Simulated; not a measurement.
# N8Be4Si3, r2SCAN: a self-consistent calculation at fixed positions

Program: an electronic-structure code (development build), plane waves with its own PAW datasets. The cell is a crystal's, with a point defect. It was generated, and needn't be a real material.

## Input

Lengths are in Å, energies in eV and positions fractional. Keys for the starting density, mixing and convergence are left out.

```yaml
crystal:
  lattice:
    - [5.035708, -0.128025, -0.002371]
    - [-0.147832, 5.627663, -0.09567]
    - [-0.002226, -0.077808, 4.662178]
  atoms:
    - { symbol: "N", position: [0.10213, 0.14472, 0.367833] }
    - { symbol: "N", position: [0.911585, 0.879872, 0.860178] }
    - { symbol: "N", position: [0.436254, 0.634255, 0.871587] }
    - { symbol: "N", position: [0.577443, 0.374179, 0.383207] }
    - { symbol: Be, position: [0.103029, 0.623947, 0.009753] }
    - { symbol: Be, position: [0.925481, 0.379781, 0.465962] }
    - { symbol: Be, position: [0.425591, 0.13541, 0.505734] }
    - { symbol: Be, position: [0.572981, 0.879535, 0.000774] }
    - { symbol: "N", position: [0.081104, 0.624603, 0.391981] }
    - { symbol: "N", position: [0.916467, 0.365929, 0.881514] }
    - { symbol: "N", position: [0.421447, 0.127852, 0.887498] }
    - { symbol: "N", position: [0.589123, 0.887882, 0.377112] }
    - { symbol: Si, position: [0.083431, 0.129829, 0.981118] }
    - { symbol: Si, position: [0.92783, 0.850072, 0.508669] }
    - { symbol: Si, position: [0.410735, 0.624412, 0.513175] }
kpoints:
  mp_grid: { grid: [4, 3, 4], shift: [0.5, 0.0, 0.5] }
magnetization:
  spin_polarized: false
scf:
  occupations: { method: fermi_dirac, width: 0.1176 }
  lower_state_search: "off"
hamiltonian:
  pseudopotentials: { kind: paw }
  xc: r2scan
basis:
  ecutwfc: 500
```

## Result

- Free energy: -5377.0027 eV per cell, -358.4668 eV per atom (its zero depends on the PAW datasets)
- Energy extrapolated to zero smearing: -5376.8856 eV per cell
- Valence electrons: 60
- k-points at the start of the run: 24
- Spin: not polarised

Electrons near each atom are the smooth valence density's integral over a sphere (radii in Å: N 1.02, Be 1.31, Si 1.40). The spheres may overlap, only waves up to 11 Å⁻¹ are summed, and the values aren't ionic charges.

| Atom | Electrons |
|---|---|
| N 1 | 5.17 |
| N 2 | 5.37 |
| N 3 | 5.04 |
| N 4 | 4.89 |
| Be 5 | 2.93 |
| Be 6 | 3.58 |
| Be 7 | 3.65 |
| Be 8 | 3.63 |
| N 9 | 5.49 |
| N 10 | 4.90 |
| N 11 | 4.87 |
| N 12 | 5.19 |
| Si 13 | 5.79 |
| Si 14 | 5.78 |
| Si 15 | 5.59 |

Long-wave Fourier components of the smooth valence density, as its integral over the cell times exp(-iG·r), in electrons:

| h k l | d, Å | Re | Im |
|---|---|---|---|
| 0 1 0 | 5.620 | 1.73 | 1.19 |
| 1 0 0 | 5.031 | 1.45 | -1.19 |
| 0 0 1 | 4.660 | -2.60 | 0.62 |
| 1 -1 0 | 3.848 | 1.50 | 1.92 |
| 1 1 0 | 3.655 | -1.06 | -0.31 |
| 0 1 -1 | 3.648 | 2.99 | -1.68 |
| 0 1 1 | 3.529 | 0.63 | -1.05 |
| 1 0 -1 | 3.423 | 1.46 | -0.17 |
| 1 0 1 | 3.415 | -0.05 | 0.04 |
| 1 -1 1 | 2.999 | -0.18 | 1.60 |
| 1 -1 -1 | 2.937 | 0.36 | 0.24 |
| 1 1 -1 | 2.910 | -0.09 | -3.57 |
| 1 1 1 | 2.844 | -0.35 | -0.79 |
| 0 2 0 | 2.810 | -1.26 | -0.95 |

This state isn't known to be the ground state.
